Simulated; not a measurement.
# W2O8Mo, PBE: a self-consistent calculation at fixed positions

Program: an electronic-structure code (development build), plane waves with its own PAW datasets. The cell is a known structure type with other elements put in, then strained and with its atoms displaced. It was generated, and needn't be a real material.

## Input

Lengths are in Å, energies in eV and positions fractional. Keys for the starting density, mixing and convergence are left out.

```yaml
crystal:
  lattice:
    - [0.04396, 3.604164, 0.009442]
    - [9.655104, -1.684288, 0.022375]
    - [-0.011536, -0.010772, -4.136378]
  atoms:
    - { symbol: W, position: [0.193272, 0.371905, 0.026221] }
    - { symbol: W, position: [0.820379, 0.624441, 0.02708] }
    - { symbol: O, position: [0.194098, 0.380941, 0.486352] }
    - { symbol: O, position: [0.798449, 0.62131, 0.472832] }
    - { symbol: O, position: [0.103663, 0.187565, 0.88493] }
    - { symbol: O, position: [0.896924, 0.808316, 0.908173] }
    - { symbol: Mo, position: [0.006065, 0.997071, 0.012528] }
    - { symbol: O, position: [0.698159, 0.405883, 0.892471] }
    - { symbol: O, position: [0.308986, 0.596372, 0.886265] }
    - { symbol: O, position: [0.00195, 0.003939, 0.444214] }
    - { symbol: O, position: [0.495176, 0.997575, 0.057676] }
kpoints:
  mp_grid: { grid: [5, 2, 4], shift: [0.0, 0.0, 0.0] }
magnetization:
  spin_polarized: false
scf:
  occupations: { method: fermi_dirac }
  lower_state_search: "off"
hamiltonian:
  pseudopotentials: { kind: paw }
  xc: pbe
basis:
  ecutwfc: 420
```

## Result

- Free energy: -30264.1340 eV per cell, -2751.2849 eV per atom (its zero depends on the PAW datasets)
- Energy extrapolated to zero smearing: -30264.0848 eV per cell
- Valence electrons: 90
- k-points at the start of the run: 22
- Spin: not polarised

Electrons near each atom are the smooth valence density's integral over a sphere (radii in Å: W 1.40, O 0.95, Mo 1.40). The spheres may overlap, only waves up to 11 Å⁻¹ are summed, and the values aren't ionic charges.

| Atom | Electrons |
|---|---|
| W 1 | 13.17 |
| W 2 | 13.35 |
| O 3 | 5.64 |
| O 4 | 5.67 |
| O 5 | 5.77 |
| O 6 | 5.82 |
| Mo 7 | 14.19 |
| O 8 | 5.86 |
| O 9 | 5.85 |
| O 10 | 5.68 |
| O 11 | 5.90 |

Long-wave Fourier components of the smooth valence density, as its integral over the cell times exp(-iG·r), in electrons:

| h k l | d, Å | Re | Im |
|---|---|---|---|
| 0 1 0 | 9.675 | -7.21 | 0.15 |
| 0 2 0 | 4.837 | 17.8 | 0.01 |
| 0 0 1 | 4.136 | 33.9 | 3.90 |
| 0 1 -1 | 3.811 | -0.03 | 4.88 |
| 0 1 1 | 3.796 | 1.39 | -3.59 |
| 1 0 0 | 3.558 | 22.7 | -0.70 |
| 1 -1 0 | 3.527 | 24.9 | -0.81 |
| 0 3 0 | 3.225 | 27.9 | 0.19 |
| 1 1 0 | 3.179 | -9.41 | -0.48 |
| 0 2 -1 | 3.152 | 4.14 | 6.72 |
| 0 2 1 | 3.135 | 4.51 | -5.11 |
| 1 -2 0 | 3.114 | -9.16 | 0.14 |
| 1 0 -1 | 2.705 | 3.60 | -0.59 |
| 1 0 1 | 2.689 | 4.83 | 0.17 |

This state isn't known to be the ground state.
